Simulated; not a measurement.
# CrP, PBE +U with spin-orbit coupling: a self-consistent calculation at fixed positions

Program: an electronic-structure code (development build), plane waves with its own PAW datasets. The cell is a known structure type with other elements put in, at an estimated volume. It was generated, and needn't be a real material.

## Input

Lengths are in Å, energies in eV and positions fractional. Keys for the starting density, mixing and convergence are left out.

```yaml
crystal:
  lattice:
    - [0.0, 2.47136364, 2.47136364]
    - [2.47136364, 0.0, 2.47136364]
    - [2.47136364, 2.47136364, 0.0]
  atoms:
    - { symbol: Cr, position: [0.0, 0.0, 0.0] }
    - { symbol: P, position: [0.5, 0.5, 0.5] }
kpoints:
  mp_grid: { grid: [6, 6, 6], shift: [0.0, 0.0, 0.0] }
magnetization:
  noncollinear: true
  spin_orbit: true
scf:
  occupations: { method: fermi_dirac }
hamiltonian:
  pseudopotentials: { kind: paw_fr }
  xc: pbe
  hubbard:
    projectors: all-electron-ortho-atomic
    sites: [{ species: Cr, l: d, u_eff: 5.22 }]
basis:
  ecutwfc: 420
```

## Result

- Free energy: -4127.9693 eV per cell, -2063.9847 eV per atom (its zero depends on the PAW datasets)
- Energy extrapolated to zero smearing: -4127.9503 eV per cell
- Valence electrons: 19
- k-points at the start of the run: 112 (the crystal's symmetry wasn't imposed)
- Spin: spinor wavefunctions, with every site's spin moment under 0.01 μB

Electrons near each atom are the smooth valence density's integral over a sphere (radii in Å: Cr 1.40, P 1.39). The spheres may overlap, only waves up to 11 Å⁻¹ are summed, and the values aren't ionic charges.

| Atom | Electrons |
|---|---|
| Cr 1 | 13.38 |
| P 2 | 4.76 |

Eigenvalues of the Hubbard occupation matrices (spin and orbital together):

- Cr 1 3d: 0.09 0.09 0.25 0.25 0.41 0.41 0.79 0.79 0.96 0.96

Long-wave Fourier components of the smooth valence density, as the integral over the cell of the density times exp(-iG·r), in electrons:

| h k l | d, Å | Re | Im |
|---|---|---|---|
| 0 0 1 | 2.854 | 7.45 | 0.00 |
| 0 1 0 | 2.854 | 7.45 | 0.00 |
| 1 0 0 | 2.854 | 7.45 | 0.00 |
| 1 1 1 | 2.854 | 7.45 | 0.00 |
| 0 1 1 | 2.471 | 9.09 | 0.00 |
| 1 0 1 | 2.471 | 9.09 | 0.00 |
| 1 1 0 | 2.471 | 9.10 | 0.00 |
| 0 1 -1 | 1.748 | 5.64 | 0.00 |
| 1 0 -1 | 1.748 | 5.64 | 0.00 |
| 1 1 2 | 1.748 | 5.73 | 0.00 |
| 1 2 1 | 1.748 | 5.64 | 0.00 |
| 1 -1 0 | 1.748 | 5.64 | 0.00 |
| 2 1 1 | 1.748 | 5.64 | 0.00 |
| 0 1 2 | 1.490 | 4.69 | 0.00 |

A later search on this cell and these settings reached a lower state, so the state above isn't the ground state.
